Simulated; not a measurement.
# Li2Ti2H4, a composed functional: a self-consistent calculation at fixed positions

Program: an electronic-structure code (development build), plane waves with its own PAW datasets. The cell is a known structure type with other elements put in, at an estimated volume. It was generated, and needn't be a real material.

## Input

Lengths are in Å, energies in eV and positions fractional. Keys for the starting density, mixing and convergence are left out.

```yaml
crystal:
  lattice:
    - [4.54645118, 0.0, 0.0]
    - [0.0, 5.71346828, 0.0]
    - [0.0, 0.0, 2.79031705]
  atoms:
    - { symbol: Li, position: [0.25, 0.111, 0.25] }
    - { symbol: Li, position: [0.75, 0.889, 0.75] }
    - { symbol: Ti, position: [0.25, 0.6324, 0.25] }
    - { symbol: Ti, position: [0.75, 0.3676, 0.75] }
    - { symbol: H, position: [0.75, 0.1406, 0.25] }
    - { symbol: H, position: [0.25, 0.8594, 0.75] }
    - { symbol: H, position: [0.75, 0.5993, 0.25] }
    - { symbol: H, position: [0.25, 0.4007, 0.75] }
kpoints:
  mp_grid: { grid: [4, 3, 6], shift: [0.5, 0.0, 0.0] }
magnetization:
  spin_polarized: false
scf:
  occupations: { method: fermi_dirac }
  lower_state_search: "off"
hamiltonian:
  pseudopotentials: { kind: paw }
  xc: { exchange: { b88: 0.8, pbe: 0.2 }, correlation: vwn5 }
basis:
  ecutwfc: 420
```

## Result

- Free energy: -5537.8239 eV per cell, -692.2280 eV per atom (its zero depends on the PAW datasets)
- Energy extrapolated to zero smearing: -5537.7615 eV per cell
- Valence electrons: 34
- k-points at the start of the run: 16
- Spin: not polarised

Electrons near each atom are the smooth valence density's integral over a sphere (radii in Å: Li 1.40, Ti 1.40, H 0.66). The spheres may overlap, only waves up to 11 Å⁻¹ are summed, and the values aren't ionic charges.

| Atom | Electrons |
|---|---|
| Li 1 | 2.82 |
| Li 2 | 2.82 |
| Ti 3 | 11.07 |
| Ti 4 | 11.07 |
| H 5 | 0.73 |
| H 6 | 0.73 |
| H 7 | 0.71 |
| H 8 | 0.71 |

Long-wave Fourier components of the smooth valence density, as its integral over the cell times exp(-iG·r), in electrons:

| h k l | d, Å | Re | Im |
|---|---|---|---|
| 0 1 0 | 5.713 | -10.4 | 0.00 |
| 1 1 0 | 3.558 | 10.0 | 0.00 |
| 1 -1 0 | 3.558 | -10.0 | 0.00 |
| 0 2 0 | 2.857 | -0.42 | 0.00 |
| 0 1 1 | 2.507 | 6.60 | 0.00 |
| 0 1 -1 | 2.507 | -6.60 | 0.00 |
| 1 2 0 | 2.419 | -13.0 | 0.00 |
| 1 -2 0 | 2.419 | 13.0 | 0.00 |
| 1 0 1 | 2.378 | -12.6 | 0.00 |
| 1 0 -1 | 2.378 | 12.6 | 0.00 |
| 2 0 0 | 2.273 | -16.8 | 0.00 |
| 1 1 1 | 2.196 | 4.76 | 0.00 |
| 1 1 -1 | 2.196 | -4.76 | 0.00 |
| 1 -1 1 | 2.196 | 4.76 | 0.00 |

This state isn't known to be the ground state.
